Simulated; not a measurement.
# YbSb2Re2, a composed functional: a self-consistent calculation at fixed positions

Program: an electronic-structure code (development build), plane waves with its own PAW datasets. The cell is a known structure type with other elements put in, at an estimated volume. It was generated, and needn't be a real material.

## Input

Lengths are in Å, energies in eV and positions fractional. Keys for the starting density, mixing and convergence are left out.

```yaml
crystal:
  lattice:
    - [0.0, 4.311068, 0.0]
    - [4.311068, 0.0, 0.0]
    - [2.155534, 2.155534, -5.243617]
  atoms:
    - { symbol: Yb, position: [0.0, 0.0, 0.0] }
    - { symbol: Sb, position: [0.375, 0.375, 0.25] }
    - { symbol: Sb, position: [0.625, 0.625, 0.75] }
    - { symbol: Re, position: [0.75, 0.25, 0.5] }
    - { symbol: Re, position: [0.25, 0.75, 0.5] }
kpoints:
  mp_grid: { grid: [5, 5, 4], shift: [0.0, 0.0, 0.0] }
magnetization:
  spin_polarized: false
scf:
  occupations: { method: tetrahedron }
  lower_state_search: "off"
hamiltonian:
  pseudopotentials: { kind: paw }
  xc: { exchange: rpbe, correlation: vwn5 }
basis:
  ecutwfc: 420
```

## Result

- Free energy: -48927.5268 eV per cell, -9785.5054 eV per atom (its zero depends on the PAW datasets)
- Valence electrons: 84
- k-points at the start of the run: 33
- Spin: not polarised

Electrons near each atom are the smooth valence density's integral over a sphere (radii in Å: Yb 1.40, Sb 1.40, Re 1.40). The spheres may overlap, only waves up to 11 Å⁻¹ are summed, and the values aren't ionic charges.

| Atom | Electrons |
|---|---|
| Yb 1 | 22.09 |
| Sb 2 | 13.83 |
| Sb 3 | 13.83 |
| Re 4 | 14.03 |
| Re 5 | 14.03 |

Long-wave Fourier components of the smooth valence density, as its integral over the cell times exp(-iG·r), in electrons:

| h k l | d, Å | Re | Im |
|---|---|---|---|
| 0 0 1 | 5.244 | -3.87 | 0.00 |
| 0 1 0 | 3.987 | 3.64 | 0.00 |
| 0 1 1 | 3.987 | 3.63 | 0.00 |
| 1 0 0 | 3.987 | 3.64 | 0.00 |
| 1 0 1 | 3.987 | 3.63 | 0.00 |
| 1 1 1 | 3.048 | 17.8 | 0.00 |
| 1 -1 0 | 3.048 | 17.8 | 0.00 |
| 0 1 2 | 2.715 | 27.0 | 0.00 |
| 0 1 -1 | 2.715 | 27.0 | 0.00 |
| 1 0 2 | 2.715 | 27.0 | 0.00 |
| 1 0 -1 | 2.715 | 27.0 | 0.00 |
| 1 1 0 | 2.635 | 29.4 | 0.00 |
| 1 1 2 | 2.635 | 29.4 | 0.00 |
| 1 -1 1 | 2.635 | 29.4 | 0.00 |

This state isn't known to be the ground state.
